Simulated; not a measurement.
# S2Cl2Ti2, r2SCAN with spin-orbit coupling: a self-consistent calculation at fixed positions

Program: an electronic-structure code (development build), plane waves with its own PAW datasets. The cell is a known structure type with other elements put in, then strained and with its atoms displaced. It was generated, and needn't be a real material.

## Input

Lengths are in Å, energies in eV and positions fractional. Keys for the starting density, mixing and convergence are left out.

```yaml
crystal:
  lattice:
    - [4.010674, 0.036624, -0.03598]
    - [0.036624, 3.867746, 0.02282]
    - [-0.063172, 0.040067, 6.781246]
  atoms:
    - { symbol: S, position: [0.287468, 0.223006, 0.637755] }
    - { symbol: S, position: [0.757173, 0.823346, 0.295149] }
    - { symbol: Cl, position: [0.740625, 0.257606, 0.039047] }
    - { symbol: Cl, position: [0.231939, 0.64073, 0.972717] }
    - { symbol: Ti, position: [0.193631, 0.214441, 0.253579], spin: 1, spin_axis: [0.75126, 0.56127, 0.34725] }
    - { symbol: Ti, position: [0.755438, 0.704066, 0.826316], spin: 1, spin_axis: [0.75126, 0.56127, 0.34725] }
kpoints:
  mp_grid: { grid: [5, 5, 3], shift: [0.5, 0.5, 0.0] }
magnetization:
  noncollinear: true
  spin_orbit: true
scf:
  occupations: { method: gaussian, width: 0.0212 }
hamiltonian:
  pseudopotentials: { kind: paw_fr }
  xc: r2scan
basis:
  ecutwfc: 500
```

## Result

- Free energy: -8987.5664 eV per cell, -1497.9277 eV per atom (its zero depends on the PAW datasets)
- Energy extrapolated to zero smearing: -8987.5659 eV per cell
- Valence electrons: 50
- k-points at the start of the run: 75
- Spin: spinor wavefunctions
- Total spin moment of the cell: about (1.5, 1.1, 0.7) μB

Electrons near each atom are the smooth valence density's integral over a sphere (radii in Å: S 1.32, Cl 1.28, Ti 1.40). The spheres may overlap, only waves up to 11 Å⁻¹ are summed, and the values aren't ionic charges. The spin moments are the program's own, under a smooth weight round each atom that overlaps its neighbours', so an atom can show some of a neighbour's spin and they needn't add up to the total.

| Atom | Electrons | Spin moment (x, y, z), μB |
|---|---|---|
| S 1 | 5.23 | -0.07, -0.05, -0.03 |
| S 2 | 5.44 | -0.04, -0.03, -0.02 |
| Cl 3 | 6.66 | 0.03, 0.02, 0.01 |
| Cl 4 | 6.62 | 0.03, 0.02, 0.01 |
| Ti 5 | 10.86 | 0.60, 0.45, 0.28 |
| Ti 6 | 11.11 | 0.70, 0.53, 0.33 |

Long-wave Fourier components of the smooth valence density, as its integral over the cell times exp(-iG·r), in electrons:

| h k l | d, Å | Re | Im |
|---|---|---|---|
| 0 0 1 | 6.780 | 11.6 | -2.61 |
| 1 0 0 | 4.010 | 2.93 | 0.72 |
| 0 1 0 | 3.867 | -1.37 | -1.47 |
| 1 0 -1 | 3.479 | 8.05 | 8.26 |
| 1 0 1 | 3.424 | -6.50 | 1.81 |
| 0 0 2 | 3.390 | -8.08 | 4.89 |
| 0 1 1 | 3.377 | -15.3 | -1.04 |
| 0 1 -1 | 3.342 | 6.12 | 9.21 |
| 1 1 0 | 2.810 | -11.3 | -1.96 |
| 1 -1 0 | 2.758 | 11.6 | 0.09 |
| 1 0 -2 | 2.613 | 3.62 | -0.15 |
| 1 1 -1 | 2.600 | 5.08 | 1.29 |
| 1 1 1 | 2.592 | 1.93 | 0.64 |
| 1 -1 -1 | 2.574 | -7.50 | 1.53 |

This state isn't known to be the ground state.
